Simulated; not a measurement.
# Ti2Te2, r2SCAN: a self-consistent calculation at fixed positions

Program: an electronic-structure code (development build), plane waves with its own PAW datasets. The cell matches entry 9008920 of the Crystallography Open Database, at 1.046 times its volume per atom.

## Input

Lengths are in Å, energies in eV and positions fractional. Keys for the starting density, mixing and convergence are left out.

```yaml
crystal:
  lattice:
    - [1.945919, 3.370429, 0.0]
    - [-1.945919, 3.370429, 0.0]
    - [0.0, 0.0, 6.486396]
  atoms:
    - { symbol: Ti, position: [0.0, 0.0, 0.0] }
    - { symbol: Ti, position: [0.0, 0.0, 0.5] }
    - { symbol: Te, position: [0.33333, 0.33334, 0.25] }
    - { symbol: Te, position: [0.66666, 0.66667, 0.75] }
kpoints:
  mp_grid: { grid: [5, 5, 3], shift: [0.0, 0.0, 0.5] }
magnetization:
  spin_polarized: false
scf:
  occupations: { method: fermi_dirac }
  lower_state_search: "off"
hamiltonian:
  pseudopotentials: { kind: paw }
  xc: r2scan
basis:
  ecutwfc: 500
```

## Result

- Free energy: -19001.0345 eV per cell, -4750.2586 eV per atom (its zero depends on the PAW datasets)
- Energy extrapolated to zero smearing: -19000.9457 eV per cell
- Valence electrons: 56
- k-points at the start of the run: 10
- Spin: not polarised

Electrons near each atom are the smooth valence density's integral over a sphere (radii in Å: Ti 1.40, Te 1.40). The spheres may overlap, only waves up to 11 Å⁻¹ are summed, and the values aren't ionic charges.

| Atom | Electrons |
|---|---|
| Ti 1 | 10.91 |
| Ti 2 | 10.91 |
| Te 3 | 14.38 |
| Te 4 | 14.38 |

Long-wave Fourier components of the smooth valence density, as its integral over the cell times exp(-iG·r), in electrons:

| h k l | d, Å | Re | Im |
|---|---|---|---|
| 0 1 0 | 3.370 | 5.59 | 0.00 |
| 1 1 0 | 3.370 | 5.59 | 0.00 |
| 1 0 0 | 3.370 | 5.59 | 0.00 |
| 0 0 2 | 3.243 | -4.72 | 0.00 |
| 0 1 1 | 2.991 | -16.2 | 0.00 |
| 0 1 -1 | 2.991 | 16.2 | 0.00 |
| 1 0 1 | 2.991 | -16.2 | 0.00 |
| 1 0 -1 | 2.991 | 16.2 | 0.00 |
| 1 1 1 | 2.991 | 16.2 | 0.00 |
| 1 1 -1 | 2.991 | -16.2 | 0.00 |
| 0 1 2 | 2.337 | 18.8 | 0.00 |
| 0 1 -2 | 2.337 | 18.8 | 0.00 |
| 1 0 2 | 2.337 | 18.8 | 0.00 |
| 1 0 -2 | 2.337 | 18.8 | 0.00 |

This state isn't known to be the ground state.
